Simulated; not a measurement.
# Rh3LaB2, r2SCAN: a self-consistent calculation at fixed positions

Program: an electronic-structure code (development build), plane waves with its own PAW datasets. The cell matches entry 1510739 of the Crystallography Open Database, at 1.011 times its volume per atom.

## Input

Lengths are in Å, energies in eV and positions fractional. Keys for the starting density, mixing and convergence are left out.

```yaml
crystal:
  lattice:
    - [5.50252571, 0.0, 0.0]
    - [-2.75126286, 4.76532977, 0.0]
    - [0.0, 0.0, 3.15218553]
  atoms:
    - { symbol: Rh, position: [0.5, 0.0, 0.5] }
    - { symbol: Rh, position: [0.5, 0.5, 0.5] }
    - { symbol: Rh, position: [0.0, 0.5, 0.5] }
    - { symbol: La, position: [0.0, 0.0, 0.0] }
    - { symbol: B, position: [0.3333, 0.6667, 0.0] }
    - { symbol: B, position: [0.6666, 0.3333, 0.0] }
kpoints:
  mp_grid: { grid: [4, 4, 6], shift: [0.0, 0.0, 0.5] }
magnetization:
  spin_polarized: false
scf:
  occupations: { method: fermi_dirac }
  lower_state_search: "off"
hamiltonian:
  pseudopotentials: { kind: paw }
  xc: r2scan
basis:
  ecutwfc: 500
```

## Result

- Free energy: -25827.9596 eV per cell, -4304.6599 eV per atom (its zero depends on the PAW datasets)
- Energy extrapolated to zero smearing: -25827.9143 eV per cell
- Valence electrons: 68
- k-points at the start of the run: 21
- Spin: not polarised

Electrons near each atom are the smooth valence density's integral over a sphere (radii in Å: Rh 1.40, La 1.40, B 1.15). The spheres may overlap, only waves up to 11 Å⁻¹ are summed, and the values aren't ionic charges.

| Atom | Electrons |
|---|---|
| Rh 1 | 16.59 |
| Rh 2 | 16.60 |
| Rh 3 | 16.60 |
| La 4 | 8.32 |
| B 5 | 2.91 |
| B 6 | 2.91 |

Long-wave Fourier components of the smooth valence density, as its integral over the cell times exp(-iG·r), in electrons:

| h k l | d, Å | Re | Im |
|---|---|---|---|
| 0 1 0 | 4.765 | -9.14 | 0.00 |
| 1 0 0 | 4.765 | -9.14 | 0.00 |
| 1 -1 0 | 4.765 | -9.14 | 0.00 |
| 0 0 1 | 3.152 | -26.2 | 0.00 |
| 1 -2 0 | 2.751 | -4.43 | 0.00 |
| 1 1 0 | 2.751 | -4.43 | 0.00 |
| 2 -1 0 | 2.751 | -4.43 | 0.00 |
| 0 1 1 | 2.629 | 11.5 | 0.00 |
| 0 1 -1 | 2.629 | 11.5 | 0.00 |
| 1 0 1 | 2.629 | 11.5 | 0.00 |
| 1 0 -1 | 2.629 | 11.5 | 0.00 |
| 1 -1 1 | 2.629 | 11.5 | 0.00 |
| 1 -1 -1 | 2.629 | 11.5 | 0.00 |
| 0 2 0 | 2.383 | 26.9 | 0.00 |

This state isn't known to be the ground state.
